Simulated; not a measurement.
# ReS6MgSr2, LDA +U: a self-consistent calculation at fixed positions

Program: an electronic-structure code (development build), plane waves with its own PAW datasets. The cell is a known structure type with other elements put in, then strained and with its atoms displaced. It was generated, and needn't be a real material.

## Input

Lengths are in Å, energies in eV and positions fractional. Keys for the starting density, mixing and convergence are left out.

```yaml
crystal:
  lattice:
    - [0.073963, 6.468708, -0.077865]
    - [6.423738, 0.073963, -0.049354]
    - [3.283948, 3.326708, -4.642813]
  atoms:
    - { symbol: Re, position: [0.005182, 0.001717, 0.993397] }
    - { symbol: S, position: [0.24181, 0.257466, 0.990405] }
    - { symbol: S, position: [0.242368, 0.758302, 0.003505] }
    - { symbol: S, position: [0.756025, 0.757299, 0.009686] }
    - { symbol: S, position: [0.749294, 0.251955, 0.003989] }
    - { symbol: Mg, position: [0.495638, 0.494916, 0.014866] }
    - { symbol: S, position: [0.250945, 0.261255, 0.493983] }
    - { symbol: S, position: [0.755037, 0.749495, 0.483229] }
    - { symbol: Sr, position: [0.754904, 0.242378, 0.505609] }
    - { symbol: Sr, position: [0.239608, 0.740045, 0.502242] }
kpoints:
  mp_grid: { grid: [4, 4, 4], shift: [0.0, 0.5, 0.5] }
magnetization:
  spin_polarized: false
scf:
  occupations: { method: gaussian, width: 0.0865 }
hamiltonian:
  pseudopotentials: { kind: paw }
  xc: lda
  hubbard:
    projectors: all-electron-ortho-atomic
    sites:
      - { species: Re, l: d, u_eff: 0.58 }
      - { species: S, l: p, u_eff: 0.0 }
    v: [{ species: [Re, S], l: [d, p], v: 0.33, r_cut: 2.6 }]
basis:
  ecutwfc: 420
```

## Result

- Free energy: -24624.6418 eV per cell, -2462.4642 eV per atom (its zero depends on the PAW datasets)
- Energy extrapolated to zero smearing: -24624.6270 eV per cell
- Valence electrons: 81
- k-points at the start of the run: 32
- Spin: not polarised

Electrons near each atom are the smooth valence density's integral over a sphere (radii in Å: Re 1.40, S 1.32, Mg 1.40, Sr 1.40). The spheres may overlap, only waves up to 11 Å⁻¹ are summed, and the values aren't ionic charges.

| Atom | Electrons |
|---|---|
| Re 1 | 14.41 |
| S 2 | 5.53 |
| S 3 | 5.62 |
| S 4 | 5.58 |
| S 5 | 5.54 |
| Mg 6 | 9.81 |
| S 7 | 5.56 |
| S 8 | 5.53 |
| Sr 9 | 7.99 |
| Sr 10 | 7.99 |

Long-wave Fourier components of the smooth valence density, as its integral over the cell times exp(-iG·r), in electrons:

| h k l | d, Å | Re | Im |
|---|---|---|---|
| 1 0 1 | 5.342 | 3.94 | 0.72 |
| 0 1 1 | 5.295 | 5.05 | 0.86 |
| 1 0 0 | 5.223 | 4.77 | -0.59 |
| 0 1 0 | 5.221 | 3.05 | -0.44 |
| 1 1 1 | 4.609 | 14.7 | -0.71 |
| 0 0 1 | 4.578 | 14.6 | -0.79 |
| 1 -1 0 | 4.506 | 14.6 | 0.31 |
| 1 1 2 | 3.294 | 20.3 | -1.00 |
| 2 0 1 | 3.233 | 20.1 | -0.47 |
| 1 -1 1 | 3.221 | 19.9 | -1.64 |
| 0 2 1 | 3.211 | 20.0 | 1.96 |
| 1 1 0 | 3.204 | 19.9 | 1.32 |
| 1 -1 -1 | 3.201 | 19.9 | 0.12 |
| 2 1 2 | 2.800 | 1.30 | 0.85 |

This state isn't known to be the ground state.
